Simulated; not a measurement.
# Ti3Pd, PBE: a self-consistent calculation at fixed positions

Program: an electronic-structure code (development build), plane waves with its own PAW datasets. The cell is a known structure type with other elements put in, then strained and with its atoms displaced. It was generated, and needn't be a real material.

## Input

Lengths are in Å, energies in eV and positions fractional. Keys for the starting density, mixing and convergence are left out.

```yaml
crystal:
  lattice:
    - [3.952229, -0.003944, -0.028286]
    - [-0.003944, 3.926704, -0.010226]
    - [-0.028286, -0.010226, 3.897007]
  atoms:
    - { symbol: Ti, position: [0.957545, 0.480555, 0.463942] }
    - { symbol: Ti, position: [0.511617, 0.98261, 0.510879] }
    - { symbol: Ti, position: [0.510406, 0.464463, 0.972154] }
    - { symbol: Pd, position: [0.058193, 0.007934, 0.114257] }
kpoints:
  mp_grid: { grid: [5, 5, 5], shift: [0.0, 0.0, 0.0] }
magnetization:
  spin_polarized: false
scf:
  occupations: { method: fermi_dirac }
  lower_state_search: "off"
hamiltonian:
  pseudopotentials: { kind: paw }
  xc: pbe
basis:
  ecutwfc: 420
```

## Result

- Free energy: -14471.3672 eV per cell, -3617.8418 eV per atom (its zero depends on the PAW datasets)
- Energy extrapolated to zero smearing: -14471.2730 eV per cell
- Valence electrons: 54
- k-points at the start of the run: 63
- Spin: not polarised

Electrons near each atom are the smooth valence density's integral over a sphere (radii in Å: Ti 1.40, Pd 1.40). The spheres may overlap, only waves up to 11 Å⁻¹ are summed, and the values aren't ionic charges.

| Atom | Electrons |
|---|---|
| Ti 1 | 11.37 |
| Ti 2 | 11.31 |
| Ti 3 | 11.18 |
| Pd 4 | 17.75 |

Long-wave Fourier components of the smooth valence density, as its integral over the cell times exp(-iG·r), in electrons:

| h k l | d, Å | Re | Im |
|---|---|---|---|
| 1 0 0 | 3.952 | 3.81 | -1.37 |
| 0 1 0 | 3.927 | 5.21 | -2.78 |
| 0 0 1 | 3.897 | 1.66 | -8.92 |
| 1 0 -1 | 2.795 | 3.61 | 5.10 |
| 1 -1 0 | 2.788 | 3.42 | -5.13 |
| 1 1 0 | 2.783 | 3.57 | -6.22 |
| 0 1 -1 | 2.773 | 1.77 | 4.53 |
| 0 1 1 | 2.759 | 1.12 | -8.13 |
| 1 0 1 | 2.755 | -0.95 | -14.5 |
| 1 1 -1 | 2.280 | 25.2 | 4.01 |
| 1 -1 -1 | 2.275 | 24.2 | -0.17 |
| 1 -1 1 | 2.261 | 20.6 | -7.43 |
| 1 1 1 | 2.250 | 18.9 | -2.94 |
| 2 0 0 | 1.976 | 18.9 | -3.75 |

This state isn't known to be the ground state.
